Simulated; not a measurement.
# In2O6B2, r2SCAN: a self-consistent calculation at fixed positions

Program: an electronic-structure code (development build), plane waves with its own PAW datasets. The cell is strained, with displaced atoms. It was generated, and needn't be a real material.

## Input

Lengths are in Å, energies in eV and positions fractional. Keys for the starting density, mixing and convergence are left out.

```yaml
crystal:
  lattice:
    - [2.409932, 4.175813, -0.006148]
    - [-2.355361, 4.144306, -0.012512]
    - [-2.36676, 1.359432, 5.135459]
  atoms:
    - { symbol: In, position: [0.011592, 0.990158, 0.994015] }
    - { symbol: In, position: [0.460904, 0.016756, 0.502573] }
    - { symbol: O, position: [0.977547, 0.789713, 0.737918] }
    - { symbol: O, position: [0.265785, 0.189458, 0.762086] }
    - { symbol: O, position: [0.53259, 0.516767, 0.750591] }
    - { symbol: O, position: [0.015676, 0.227897, 0.251839] }
    - { symbol: O, position: [0.739199, 0.787258, 0.242485] }
    - { symbol: O, position: [0.470086, 0.513807, 0.24793] }
    - { symbol: B, position: [0.262732, 0.492097, 0.752181] }
    - { symbol: B, position: [0.75769, 0.490463, 0.255957] }
kpoints:
  mp_grid: { grid: [5, 5, 4], shift: [0.5, 0.5, 0.5] }
magnetization:
  spin_polarized: false
scf:
  occupations: { method: fermi_dirac }
  lower_state_search: "off"
hamiltonian:
  pseudopotentials: { kind: paw }
  xc: r2scan
basis:
  ecutwfc: 500
```

## Result

- Free energy: -14954.4539 eV per cell, -1495.4454 eV per atom (its zero depends on the PAW datasets)
- Energy extrapolated to zero smearing: -14954.4539 eV per cell
- Valence electrons: 68
- k-points at the start of the run: 50
- Spin: not polarised

Electrons near each atom are the smooth valence density's integral over a sphere (radii in Å: In 1.40, O 0.95, B 1.15). The spheres may overlap, only waves up to 11 Å⁻¹ are summed, and the values aren't ionic charges.

| Atom | Electrons |
|---|---|
| In 1 | 11.59 |
| In 2 | 11.64 |
| O 3 | 5.94 |
| O 4 | 5.95 |
| O 5 | 5.96 |
| O 6 | 6.07 |
| O 7 | 5.94 |
| O 8 | 5.98 |
| B 9 | 5.32 |
| B 10 | 6.32 |

Long-wave Fourier components of the smooth valence density, as the integral over the cell of the density times exp(-iG·r), in electrons:

| h k l | d, Å | Re | Im |
|---|---|---|---|
| 0 0 1 | 5.142 | 0.24 | 0.46 |
| 1 1 0 | 4.021 | 0.94 | -3.06 |
| 1 0 0 | 4.015 | -0.55 | -2.50 |
| 0 1 1 | 3.968 | -0.36 | 2.88 |
| 1 0 -1 | 3.660 | 6.51 | 1.37 |
| 1 1 1 | 3.654 | 7.90 | 1.28 |
| 0 1 0 | 3.635 | 9.15 | 0.59 |
| 1 1 -1 | 2.834 | 20.8 | 0.22 |
| 1 0 1 | 2.828 | 21.6 | 0.87 |
| 0 1 2 | 2.806 | 22.2 | -0.80 |
| 0 0 2 | 2.571 | -13.1 | 0.01 |
| 1 0 -2 | 2.478 | -0.21 | -2.50 |
| 0 1 -1 | 2.473 | 0.40 | -0.60 |
| 1 1 2 | 2.473 | 0.29 | 0.73 |

This state isn't known to be the ground state.
